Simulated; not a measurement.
# SeCr, revPBE with spin-orbit coupling: a self-consistent calculation at fixed positions

Program: an electronic-structure code (development build), plane waves with its own PAW datasets. The cell is a known structure type with other elements put in, at an estimated volume. It was generated, and needn't be a real material.

## Input

Lengths are in Å, energies in eV and positions fractional. Keys for the starting density, mixing and convergence are left out.

```yaml
crystal:
  lattice:
    - [0.0, 2.527112, 2.527112]
    - [2.527112, 0.0, 2.527112]
    - [2.527112, 2.527112, 0.0]
  atoms:
    - { symbol: Se, position: [0.5, 0.5, 0.5] }
    - { symbol: Cr, position: [0.0, 0.0, 0.0] }
kpoints:
  mp_grid: { grid: [6, 6, 6], shift: [0.0, 0.0, 0.0] }
magnetization:
  noncollinear: true
  spin_orbit: true
scf:
  occupations: { method: fermi_dirac, width: 0.0125 }
hamiltonian:
  pseudopotentials: { kind: paw_fr }
  xc: revpbe
basis:
  ecutwfc: 420
```

## Result

- Free energy: -8853.7026 eV per cell, -4426.8513 eV per atom (its zero depends on the PAW datasets)
- Energy extrapolated to zero smearing: -8853.7013 eV per cell
- Valence electrons: 30
- k-points at the start of the run: 16
- Spin: spinor wavefunctions, with every site's spin moment under 0.01 μB

Electrons near each atom are the smooth valence density's integral over a sphere (radii in Å: Se 1.40, Cr 1.40). The spheres may overlap, only waves up to 11 Å⁻¹ are summed, and the values aren't ionic charges.

| Atom | Electrons |
|---|---|
| Se 1 | 15.32 |
| Cr 2 | 13.40 |

Long-wave Fourier components of the smooth valence density, as the integral over the cell of the density times exp(-iG·r), in electrons:

| h k l | d, Å | Re | Im |
|---|---|---|---|
| 0 0 1 | 2.918 | -1.45 | 0.00 |
| 0 1 0 | 2.918 | -1.45 | 0.00 |
| 1 0 0 | 2.918 | -1.45 | 0.00 |
| 1 1 1 | 2.918 | -1.45 | 0.00 |
| 0 1 1 | 2.527 | 17.9 | 0.00 |
| 1 0 1 | 2.527 | 17.9 | 0.00 |
| 1 1 0 | 2.527 | 17.9 | 0.00 |
| 0 1 -1 | 1.787 | 12.7 | 0.00 |
| 1 0 -1 | 1.787 | 12.7 | 0.00 |
| 1 1 2 | 1.787 | 12.7 | 0.00 |
| 1 -1 0 | 1.787 | 12.7 | 0.00 |
| 1 2 1 | 1.787 | 12.7 | 0.00 |
| 2 1 1 | 1.787 | 12.7 | 0.00 |
| 0 1 2 | 1.524 | -1.07 | 0.00 |

A later search on this cell and these settings reached a state 605 meV per atom lower, so the state above isn't the ground state.
